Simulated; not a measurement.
# Nb5Ni4P4, PBE: a self-consistent calculation at fixed positions

Program: an electronic-structure code (development build), plane waves with its own PAW datasets. The cell matches entry 1519037 of the Crystallography Open Database, at 1.041 times its volume per atom.

## Input

Lengths are in Å, energies in eV and positions fractional. Keys for the starting density, mixing and convergence are left out.

```yaml
crystal:
  lattice:
    - [0.0, 0.0, 3.572134]
    - [5.032591, -5.032591, 1.786067]
    - [5.032591, 5.032591, -1.786067]
  atoms:
    - { symbol: Nb, position: [0.5, 0.0, 0.0] }
    - { symbol: Nb, position: [0.1303, 0.065, 0.3256] }
    - { symbol: Nb, position: [0.1953, 0.6744, 0.065] }
    - { symbol: Nb, position: [0.8697, 0.935, 0.6744] }
    - { symbol: Nb, position: [0.8047, 0.3256, 0.935] }
    - { symbol: Ni, position: [0.391, 0.6943, 0.4763] }
    - { symbol: Ni, position: [0.0853, 0.5237, 0.6943] }
    - { symbol: Ni, position: [0.609, 0.3057, 0.5237] }
    - { symbol: Ni, position: [0.9147, 0.4763, 0.3057] }
    - { symbol: P, position: [0.2409, 0.2011, 0.6829] }
    - { symbol: P, position: [0.442, 0.3171, 0.2011] }
    - { symbol: P, position: [0.7591, 0.7989, 0.3171] }
    - { symbol: P, position: [0.558, 0.6829, 0.7989] }
kpoints:
  mp_grid: { grid: [5, 3, 3], shift: [0.5, 0.0, 0.0] }
magnetization:
  spin_polarized: false
scf:
  occupations: { method: fermi_dirac }
  lower_state_search: "off"
hamiltonian:
  pseudopotentials: { kind: paw }
  xc: pbe
basis:
  ecutwfc: 420
```

## Result

- Free energy: -49154.4542 eV per cell, -3781.1119 eV per atom (its zero depends on the PAW datasets)
- Energy extrapolated to zero smearing: -49154.3384 eV per cell
- Valence electrons: 157
- k-points at the start of the run: 23
- Spin: not polarised

Electrons near each atom are the smooth valence density's integral over a sphere (radii in Å: Nb 1.40, Ni 1.38, P 1.39). The spheres may overlap, only waves up to 11 Å⁻¹ are summed, and the values aren't ionic charges.

| Atom | Electrons |
|---|---|
| Nb 1 | 11.50 |
| Nb 2 | 11.37 |
| Nb 3 | 11.37 |
| Nb 4 | 11.37 |
| Nb 5 | 11.37 |
| Ni 6 | 18.11 |
| Ni 7 | 18.11 |
| Ni 8 | 18.11 |
| Ni 9 | 18.11 |
| P 10 | 5.20 |
| P 11 | 5.20 |
| P 12 | 5.20 |
| P 13 | 5.20 |

Long-wave Fourier components of the smooth valence density, as its integral over the cell times exp(-iG·r), in electrons:

| h k l | d, Å | Re | Im |
|---|---|---|---|
| 0 0 1 | 7.117 | -24.3 | 0.00 |
| 0 1 0 | 7.117 | -24.3 | 0.00 |
| 0 1 1 | 5.033 | 13.4 | 0.00 |
| 0 1 -1 | 5.033 | 13.4 | 0.00 |
| 0 0 2 | 3.559 | 8.26 | 0.00 |
| 0 2 0 | 3.559 | 8.26 | 0.00 |
| 1 0 0 | 3.366 | 6.54 | 0.00 |
| 1 0 -1 | 3.366 | 6.54 | 0.00 |
| 1 1 0 | 3.366 | 6.54 | 0.00 |
| 1 1 -1 | 3.366 | 6.54 | 0.00 |
| 0 1 2 | 3.183 | 11.6 | 0.00 |
| 0 1 -2 | 3.183 | 3.62 | 0.00 |
| 0 2 1 | 3.183 | 3.62 | 0.00 |
| 0 2 -1 | 3.183 | 11.6 | 0.00 |

This state isn't known to be the ground state.
